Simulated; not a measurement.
# Sn4Ni2, PBE: a self-consistent calculation at fixed positions

Program: an electronic-structure code (development build), plane waves with its own PAW datasets. The cell is a known structure type with other elements put in, then strained and with its atoms displaced. It was generated, and needn't be a real material.

## Input

Lengths are in Å, energies in eV and positions fractional. Keys for the starting density, mixing and convergence are left out.

```yaml
crystal:
  lattice:
    - [-0.010982, -0.004199, 5.217762]
    - [3.221694, -3.213293, 2.604719]
    - [3.236459, 3.217077, -2.618198]
  atoms:
    - { symbol: Sn, position: [0.665317, 0.503175, 0.839494] }
    - { symbol: Sn, position: [0.168398, 0.176379, 0.505641] }
    - { symbol: Sn, position: [0.30396, 0.534852, 0.253128] }
    - { symbol: Sn, position: [0.839276, 0.865228, 0.556245] }
    - { symbol: Ni, position: [0.264937, 0.020811, 0.971739] }
    - { symbol: Ni, position: [0.714249, 0.064979, 0.935637] }
kpoints:
  mp_grid: { grid: [5, 4, 4], shift: [0.5, 0.0, 0.5] }
magnetization:
  spin_polarized: false
scf:
  occupations: { method: fermi_dirac }
  lower_state_search: "off"
hamiltonian:
  pseudopotentials: { kind: paw }
  xc: pbe
basis:
  ecutwfc: 420
```

## Result

- Free energy: -35774.9570 eV per cell, -5962.4928 eV per atom (its zero depends on the PAW datasets)
- Energy extrapolated to zero smearing: -35774.9054 eV per cell
- Valence electrons: 92
- k-points at the start of the run: 40
- Spin: not polarised

Electrons near each atom are the smooth valence density's integral over a sphere (radii in Å: Sn 1.40, Ni 1.38). The spheres may overlap, only waves up to 11 Å⁻¹ are summed, and the values aren't ionic charges.

| Atom | Electrons |
|---|---|
| Sn 1 | 12.48 |
| Sn 2 | 12.43 |
| Sn 3 | 12.34 |
| Sn 4 | 12.50 |
| Ni 5 | 17.78 |
| Ni 6 | 18.08 |

Long-wave Fourier components of the smooth valence density, as its integral over the cell times exp(-iG·r), in electrons:

| h k l | d, Å | Re | Im |
|---|---|---|---|
| 0 0 1 | 4.558 | 14.8 | 11.5 |
| 0 1 0 | 4.553 | 20.9 | -7.37 |
| 1 0 -1 | 4.067 | 5.49 | 4.88 |
| 1 1 -1 | 4.054 | 0.45 | -4.61 |
| 1 1 0 | 4.050 | 1.16 | 1.22 |
| 1 0 0 | 4.048 | -3.03 | -1.37 |
| 0 1 1 | 3.229 | 14.4 | 5.60 |
| 0 1 -1 | 3.213 | 9.71 | -16.1 |
| 2 1 -1 | 2.609 | 3.92 | 15.6 |
| 1 0 -2 | 2.531 | 13.2 | 7.39 |
| 1 -1 -1 | 2.527 | -27.4 | -9.69 |
| 1 1 -2 | 2.524 | -15.9 | -12.3 |
| 1 1 1 | 2.521 | 12.9 | -5.66 |
| 1 2 0 | 2.521 | -18.5 | 3.66 |

This state isn't known to be the ground state.
